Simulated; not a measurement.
# S4Nb2Sn2, PBE +U: a self-consistent calculation at fixed positions

Program: an electronic-structure code (development build), plane waves with its own PAW datasets. The cell is strained, with displaced atoms. It was generated, and needn't be a real material.

## Input

Lengths are in Å, energies in eV and positions fractional. Keys for the starting density, mixing and convergence are left out.

```yaml
crystal:
  lattice:
    - [3.213529, 0.001783, 0.011236]
    - [-1.605221, 2.80427, -0.010908]
    - [0.058718, -0.031919, 16.87788]
  atoms:
    - { symbol: S, position: [0.980953, 0.963093, 0.162039] }
    - { symbol: S, position: [0.021641, 0.030428, 0.656937] }
    - { symbol: S, position: [0.98779, 0.008273, 0.333916] }
    - { symbol: S, position: [0.02036, 0.09795, 0.852121] }
    - { symbol: Nb, position: [0.414763, 0.682632, 0.251385] }
    - { symbol: Nb, position: [0.631938, 0.371116, 0.74609] }
    - { symbol: Sn, position: [0.980823, 0.969783, 0.994004] }
    - { symbol: Sn, position: [0.060072, 0.007303, 0.488703] }
kpoints:
  mp_grid: { grid: [6, 6, 1], shift: [0.0, 0.0, 0.0] }
magnetization:
  spin_polarized: true
scf:
  occupations: { method: fermi_dirac }
hamiltonian:
  pseudopotentials: { kind: paw }
  xc: pbe
  hubbard:
    projectors: all-electron-ortho-atomic
    sites: [{ species: Nb, l: d, u_eff: 0.92 }]
    double_counting: amf
basis:
  ecutwfc: 420
```

## Result

- Free energy: -24765.8849 eV per cell, -3095.7356 eV per atom (its zero depends on the PAW datasets)
- Energy extrapolated to zero smearing: -24765.8461 eV per cell
- Valence electrons: 78
- k-points at the start of the run: 20
- Spin: collinear, with every site's spin moment under 0.01 μB

Electrons near each atom are the smooth valence density's integral over a sphere (radii in Å: S 1.32, Nb 1.40, Sn 1.40). The spheres may overlap, only waves up to 11 Å⁻¹ are summed, and the values aren't ionic charges.

| Atom | Electrons |
|---|---|
| S 1 | 5.69 |
| S 2 | 5.64 |
| S 3 | 5.88 |
| S 4 | 5.51 |
| Nb 5 | 12.12 |
| Nb 6 | 11.61 |
| Sn 7 | 12.24 |
| Sn 8 | 12.18 |

Long-wave Fourier components of the smooth valence density, as the integral over the cell of the density times exp(-iG·r), in electrons:

| h k l | d, Å | Re | Im |
|---|---|---|---|
| 0 0 1 | 16.878 | 0.01 | -0.93 |
| 0 0 2 | 8.439 | -6.87 | 2.47 |
| 0 0 3 | 5.626 | 1.46 | 0.95 |
| 0 0 4 | 4.219 | 27.7 | 5.46 |
| 0 0 5 | 3.376 | -2.17 | -2.12 |
| 0 0 6 | 2.813 | 10.8 | 3.91 |
| 0 1 0 | 2.805 | 17.0 | 0.98 |
| 1 0 0 | 2.790 | 14.1 | -0.63 |
| 1 -1 0 | 2.787 | 22.5 | -1.71 |
| 0 1 -1 | 2.769 | -11.9 | 4.12 |
| 0 1 1 | 2.765 | 11.7 | -0.87 |
| 1 0 1 | 2.754 | -6.17 | 4.33 |
| 1 -1 1 | 2.753 | 11.6 | 1.93 |
| 1 0 -1 | 2.751 | 7.72 | 2.89 |

This state isn't known to be the ground state.
